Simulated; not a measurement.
# Cd2Pd4O8, r2SCAN: a self-consistent calculation at fixed positions

Program: an electronic-structure code (development build), plane waves with its own PAW datasets. The cell is a known structure type with other elements put in, at an estimated volume. It was generated, and needn't be a real material.

## Input

Lengths are in Å, energies in eV and positions fractional. Keys for the starting density, mixing and convergence are left out.

```yaml
crystal:
  lattice:
    - [0.0, 4.433354, 4.433354]
    - [4.433354, 0.0, 4.433354]
    - [4.433354, 4.433354, 0.0]
  atoms:
    - { symbol: Cd, position: [0.0, 0.0, 0.0] }
    - { symbol: Cd, position: [0.25, 0.25, 0.25] }
    - { symbol: Pd, position: [0.625, 0.625, 0.625] }
    - { symbol: Pd, position: [0.125, 0.625, 0.625] }
    - { symbol: Pd, position: [0.625, 0.625, 0.125] }
    - { symbol: Pd, position: [0.625, 0.125, 0.625] }
    - { symbol: O, position: [0.3912, 0.3912, 0.3912] }
    - { symbol: O, position: [0.4236, 0.8588, 0.8588] }
    - { symbol: O, position: [0.3912, 0.3912, 0.8264] }
    - { symbol: O, position: [0.8588, 0.4236, 0.8588] }
    - { symbol: O, position: [0.8264, 0.3912, 0.3912] }
    - { symbol: O, position: [0.8588, 0.8588, 0.8588] }
    - { symbol: O, position: [0.3912, 0.8264, 0.3912] }
    - { symbol: O, position: [0.8588, 0.8588, 0.4236] }
kpoints:
  mp_grid: { grid: [4, 4, 4], shift: [0.0, 0.0, 0.0] }
magnetization:
  spin_polarized: false
scf:
  occupations: { method: fermi_dirac }
  lower_state_search: "off"
hamiltonian:
  pseudopotentials: { kind: paw }
  xc: r2scan
total_charge: -1
basis:
  ecutwfc: 500
```

## Result

- Free energy: -49002.6417 eV per cell, -3500.1887 eV per atom (its zero depends on the PAW datasets)
- Energy extrapolated to zero smearing: -49002.4311 eV per cell
- Valence electrons: 161
- k-points at the start of the run: 8
- Spin: not polarised

Electrons near each atom are the smooth valence density's integral over a sphere (radii in Å: Cd 1.40, Pd 1.40, O 0.95). The spheres may overlap, only waves up to 11 Å⁻¹ are summed, and the values aren't ionic charges.

| Atom | Electrons |
|---|---|
| Cd 1 | 18.87 |
| Cd 2 | 18.87 |
| Pd 3 | 17.63 |
| Pd 4 | 17.63 |
| Pd 5 | 17.63 |
| Pd 6 | 17.63 |
| O 7 | 5.68 |
| O 8 | 5.68 |
| O 9 | 5.68 |
| O 10 | 5.68 |
| O 11 | 5.68 |
| O 12 | 5.68 |
| O 13 | 5.68 |
| O 14 | 5.68 |

Long-wave Fourier components of the smooth valence density, as its integral over the cell times exp(-iG·r), in electrons:

| h k l | d, Å | Re | Im |
|---|---|---|---|
| 0 1 0 | 5.119 | -9.07 | 9.07 |
| 1 0 0 | 5.119 | -9.07 | 9.07 |
| 1 1 1 | 5.119 | -9.07 | -9.07 |
| 0 0 1 | 5.119 | -9.07 | 9.07 |
| 1 2 1 | 3.135 | 29.1 | 0.00 |
| 1 -1 0 | 3.135 | 29.1 | 0.00 |
| 2 1 1 | 3.135 | 29.1 | 0.00 |
| 0 1 -1 | 3.135 | 29.1 | 0.00 |
| 1 0 -1 | 3.135 | 29.1 | 0.00 |
| 1 1 2 | 3.135 | 29.1 | 0.00 |
| 0 2 1 | 2.673 | 26.0 | 26.0 |
| 2 0 1 | 2.673 | 26.0 | 26.0 |
| 0 1 2 | 2.673 | 26.0 | 26.0 |
| 1 0 2 | 2.673 | 26.0 | 26.0 |

This state isn't known to be the ground state.
